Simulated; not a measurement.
# Te2Se4Cd, PBE: a self-consistent calculation at fixed positions

Program: an electronic-structure code (development build), plane waves with its own PAW datasets. The cell is a known structure type with other elements put in, at an estimated volume. It was generated, and needn't be a real material.

## Input

Lengths are in Å, energies in eV and positions fractional. Keys for the starting density, mixing and convergence are left out.

```yaml
crystal:
  lattice:
    - [0.0, 5.613333, 0.0]
    - [5.613333, 0.0, 0.0]
    - [2.806666, 2.806666, -5.429836]
  atoms:
    - { symbol: Te, position: [0.75, 0.25, 0.5] }
    - { symbol: Se, position: [0.3738, 0.4384, 0.7104] }
    - { symbol: Se, position: [0.5616, 0.0842, 0.2896] }
    - { symbol: Se, position: [0.9158, 0.8512, 0.7104] }
    - { symbol: Se, position: [0.1488, 0.6262, 0.2896] }
    - { symbol: Te, position: [0.5, 0.5, 0.0] }
    - { symbol: Cd, position: [0.0, 0.0, 0.0] }
kpoints:
  mp_grid: { grid: [4, 4, 4], shift: [0.0, 0.0, 0.0] }
magnetization:
  spin_polarized: false
scf:
  occupations: { method: cold, width: 0.0213 }
  lower_state_search: "off"
hamiltonian:
  pseudopotentials: { kind: paw }
  xc: pbe
basis:
  ecutwfc: 420
```

## Result

- Free energy: -44085.9982 eV per cell, -6297.9997 eV per atom (its zero depends on the PAW datasets)
- Energy extrapolated to zero smearing: -44085.9979 eV per cell
- Valence electrons: 116
- k-points at the start of the run: 14
- Spin: not polarised

Electrons near each atom are the smooth valence density's integral over a sphere (radii in Å: Te 1.40, Se 1.40, Cd 1.40). The spheres may overlap, only waves up to 11 Å⁻¹ are summed, and the values aren't ionic charges.

| Atom | Electrons |
|---|---|
| Te 1 | 14.28 |
| Se 2 | 15.17 |
| Se 3 | 15.17 |
| Se 4 | 15.17 |
| Se 5 | 15.17 |
| Te 6 | 14.32 |
| Cd 7 | 18.83 |

Long-wave Fourier components of the smooth valence density, as its integral over the cell times exp(-iG·r), in electrons:

| h k l | d, Å | Re | Im |
|---|---|---|---|
| 0 0 1 | 5.430 | 3.56 | 0.00 |
| 0 1 1 | 4.987 | 1.92 | 4.02 |
| 1 0 1 | 4.987 | 1.92 | -4.02 |
| 0 1 0 | 4.987 | 1.92 | -4.02 |
| 1 0 0 | 4.987 | 1.92 | 4.02 |
| 1 1 1 | 3.969 | 13.7 | 0.00 |
| 1 -1 0 | 3.969 | 13.7 | 0.00 |
| 1 1 2 | 3.204 | 34.1 | -41.9 |
| 1 1 0 | 3.204 | 34.1 | 41.9 |
| 1 -1 1 | 3.204 | 34.1 | 41.9 |
| 1 -1 -1 | 3.204 | 34.1 | -41.9 |
| 0 1 2 | 3.042 | 6.94 | -12.9 |
| 0 1 -1 | 3.042 | 6.94 | 12.9 |
| 1 0 2 | 3.042 | 6.94 | 12.9 |

This state isn't known to be the ground state.
